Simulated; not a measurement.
# Os4Ti3, LDA: a self-consistent calculation at fixed positions

Program: an electronic-structure code (development build), plane waves with its own PAW datasets. The cell is a known structure type with other elements put in, then strained and with its atoms displaced. It was generated, and needn't be a real material.

## Input

Lengths are in Å, energies in eV and positions fractional. Keys for the starting density, mixing and convergence are left out.

```yaml
crystal:
  lattice:
    - [0.073225, 3.258422, -0.010081]
    - [3.23229, 0.073225, 0.071473]
    - [1.424363, 1.698036, -10.249933]
  atoms:
    - { symbol: Os, position: [0.450036, 0.398649, 0.159172] }
    - { symbol: Os, position: [0.584883, 0.56113, 0.876957] }
    - { symbol: Os, position: [0.16242, 0.227987, 0.729987] }
    - { symbol: Os, position: [0.858188, 0.769508, 0.260817] }
    - { symbol: Ti, position: [0.962289, 0.005111, 0.997705] }
    - { symbol: Ti, position: [0.292909, 0.333426, 0.39058] }
    - { symbol: Ti, position: [0.799713, 0.763026, 0.577704] }
kpoints:
  mp_grid: { grid: [6, 6, 2], shift: [0.0, 0.5, 0.5] }
magnetization:
  spin_polarized: true
  magnetic_field: 217.21
scf:
  occupations: { method: fermi_dirac }
hamiltonian:
  pseudopotentials: { kind: paw }
  xc: lda
basis:
  ecutwfc: 420
```

## Result

- Free energy: -51822.4818 eV per cell, -7403.2117 eV per atom (its zero depends on the PAW datasets)
- Energy extrapolated to zero smearing: -51822.3471 eV per cell
- Valence electrons: 100
- k-points at the start of the run: 36
- Spin: collinear
- Total spin moment of the cell: about 0.2 μB

Electrons near each atom are the smooth valence density's integral over a sphere (radii in Å: Os 1.40, Ti 1.40). The spheres may overlap, only waves up to 11 Å⁻¹ are summed, and the values aren't ionic charges. The spin moments are the program's own, from other spheres that don't overlap.

| Atom | Electrons | Spin moment, μB |
|---|---|---|
| Os 1 | 15.50 | 0.02 |
| Os 2 | 15.06 | 0.02 |
| Os 3 | 14.89 | 0.01 |
| Os 4 | 15.52 | 0.01 |
| Ti 5 | 11.47 | 0.01 |
| Ti 6 | 11.48 | 0.02 |
| Ti 7 | 10.93 | 0.03 |

Long-wave Fourier components of the smooth valence density, as its integral over the cell times exp(-iG·r), in electrons:

| h k l | d, Å | Re | Im |
|---|---|---|---|
| 0 0 1 | 10.273 | 8.63 | -3.98 |
| 0 0 2 | 5.136 | -13.2 | 1.54 |
| 0 0 3 | 3.424 | -0.06 | 7.91 |
| 1 0 1 | 3.220 | -3.45 | 7.10 |
| 1 0 0 | 3.212 | 1.39 | 2.94 |
| 0 1 0 | 3.210 | -9.92 | -1.36 |
| 0 1 1 | 3.167 | 3.21 | 1.49 |
| 0 1 -1 | 2.971 | -4.06 | -4.87 |
| 1 0 2 | 2.949 | 3.70 | 2.06 |
| 1 0 -1 | 2.932 | -5.77 | 0.09 |
| 0 1 2 | 2.871 | 7.86 | -1.07 |
| 0 1 -2 | 2.595 | 5.81 | 9.08 |
| 0 0 4 | 2.568 | -0.61 | 4.73 |
| 1 0 3 | 2.562 | -7.14 | -2.63 |

This state isn't known to be the ground state.
